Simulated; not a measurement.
# Sc6Sn2B2, r2SCAN: a self-consistent calculation at fixed positions

Program: an electronic-structure code (development build), plane waves with its own PAW datasets. The cell is a slab in vacuum. It was generated, and needn't be a real material.

## Input

Lengths are in Å, energies in eV and positions fractional. Keys for the starting density, mixing and convergence are left out.

```yaml
crystal:
  lattice:
    - [6.430595, 0.0, 0.0]
    - [-0.222202, 4.370662, 0.0]
    - [0.0, 0.0, 21.67535186]
  atoms:
    - { symbol: Sc, position: [0.117422, 0.055551, 0.46037094] }
    - { symbol: Sc, position: [0.607202, 0.105814, 0.60203467] }
    - { symbol: Sc, position: [0.354618, 0.494859, 0.39292358] }
    - { symbol: Sc, position: [0.84202, 0.575574, 0.53858434] }
    - { symbol: Sc, position: [0.873351, 0.510401, 0.3921505] }
    - { symbol: Sc, position: [0.377005, 0.559978, 0.53912534] }
    - { symbol: Sn, position: [0.628041, 0.034846, 0.46171241] }
    - { symbol: Sn, position: [0.09222, 0.094867, 0.6078495] }
    - { symbol: B, position: [0.109439, 0.522548, 0.4660275] }
    - { symbol: B, position: [0.604727, 0.601465, 0.60393237] }
kpoints:
  mp_grid: { grid: [3, 4, 1], shift: [0.5, 0.5, 0.0] }
magnetization:
  spin_polarized: false
scf:
  occupations: { method: cold, width: 0.0973 }
  lower_state_search: "off"
hamiltonian:
  pseudopotentials: { kind: paw }
  xc: r2scan
efield:
  axis: 3
  dipole_correction: true
  amplitude: 0.012
basis:
  ecutwfc: 500
```

## Result

- Free energy: -25231.5455 eV per cell, -2523.1546 eV per atom (its zero depends on the PAW datasets)
- Energy extrapolated to zero smearing: -25231.5443 eV per cell
- Valence electrons: 100
- k-points at the start of the run: 6
- Spin: not polarised

Electrons near each atom are the smooth valence density's integral over a sphere (radii in Å: Sc 1.40, Sn 1.40, B 1.15). The spheres may overlap, only waves up to 11 Å⁻¹ are summed, and the values aren't ionic charges.

| Atom | Electrons |
|---|---|
| Sc 1 | 9.85 |
| Sc 2 | 9.77 |
| Sc 3 | 9.54 |
| Sc 4 | 9.85 |
| Sc 5 | 9.57 |
| Sc 6 | 9.87 |
| Sn 7 | 12.44 |
| Sn 8 | 12.23 |
| B 9 | 3.14 |
| B 10 | 3.02 |

Long-wave Fourier components of the smooth valence density, as its integral over the cell times exp(-iG·r), in electrons:

| h k l | d, Å | Re | Im |
|---|---|---|---|
| 0 0 1 | 21.675 | -86.7 | 2.10 |
| 0 0 2 | 10.838 | 53.2 | -2.95 |
| 0 0 3 | 7.225 | -15.0 | 1.83 |
| 1 0 0 | 6.422 | 0.77 | 2.00 |
| 1 0 1 | 6.158 | -1.04 | -2.56 |
| 1 0 -1 | 6.158 | 0.78 | -1.71 |
| 1 0 2 | 5.525 | 0.31 | 3.34 |
| 1 0 -2 | 5.525 | -2.87 | 1.31 |
| 0 0 4 | 5.419 | -13.1 | 0.91 |
| 1 0 3 | 4.800 | 0.49 | -3.96 |
| 1 0 -3 | 4.800 | 4.27 | -0.41 |
| 0 1 0 | 4.371 | -1.82 | -7.34 |
| 0 0 5 | 4.335 | 23.5 | -3.99 |
| 0 1 1 | 4.284 | 4.31 | 15.6 |

This state isn't known to be the ground state.
